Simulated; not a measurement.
# LuRb3, PBE: a self-consistent calculation at fixed positions

Program: an electronic-structure code (development build), plane waves with its own PAW datasets. The cell is a known structure type with other elements put in, at an estimated volume. It was generated, and needn't be a real material.

## Input

Lengths are in Å, energies in eV and positions fractional. Keys for the starting density, mixing and convergence are left out.

```yaml
crystal:
  lattice:
    - [5.240366, 0.0, 0.0]
    - [0.0, 5.240366, 0.0]
    - [0.0, 0.0, 5.240366]
  atoms:
    - { symbol: Lu, position: [0.0, 0.0, 0.0] }
    - { symbol: Rb, position: [0.0, 0.5, 0.5] }
    - { symbol: Rb, position: [0.5, 0.0, 0.5] }
    - { symbol: Rb, position: [0.5, 0.5, 0.0] }
kpoints:
  mp_grid: { grid: [4, 4, 4], shift: [0.5, 0.5, 0.5] }
magnetization:
  spin_polarized: false
scf:
  occupations: { method: fermi_dirac }
  lower_state_search: "off"
hamiltonian:
  pseudopotentials: { kind: paw }
  xc: pbe
basis:
  ecutwfc: 420
```

## Result

- Free energy: -24529.9737 eV per cell, -6132.4934 eV per atom (its zero depends on the PAW datasets)
- Energy extrapolated to zero smearing: -24529.8989 eV per cell
- Valence electrons: 52
- k-points at the start of the run: 4
- Spin: not polarised

Electrons near each atom are the smooth valence density's integral over a sphere (radii in Å: Lu 1.40, Rb 1.40). The spheres may overlap, only waves up to 11 Å⁻¹ are summed, and the values aren't ionic charges.

| Atom | Electrons |
|---|---|
| Lu 1 | 22.77 |
| Rb 2 | 7.54 |
| Rb 3 | 7.54 |
| Rb 4 | 7.54 |

Long-wave Fourier components of the smooth valence density, as its integral over the cell times exp(-iG·r), in electrons:

| h k l | d, Å | Re | Im |
|---|---|---|---|
| 0 0 1 | 5.240 | 15.0 | 0.00 |
| 0 1 0 | 5.240 | 15.0 | 0.00 |
| 1 0 0 | 5.240 | 15.0 | 0.00 |
| 0 1 1 | 3.705 | 13.7 | 0.00 |
| 0 1 -1 | 3.705 | 13.7 | 0.00 |
| 1 0 1 | 3.705 | 13.7 | 0.00 |
| 1 0 -1 | 3.705 | 13.7 | 0.00 |
| 1 1 0 | 3.705 | 13.7 | 0.00 |
| 1 -1 0 | 3.705 | 13.7 | 0.00 |
| 1 1 1 | 3.026 | 29.6 | 0.00 |
| 1 1 -1 | 3.026 | 29.6 | 0.00 |
| 1 -1 1 | 3.026 | 29.6 | 0.00 |
| 1 -1 -1 | 3.026 | 29.6 | 0.00 |
| 0 0 2 | 2.620 | 26.1 | 0.00 |

This state isn't known to be the ground state.
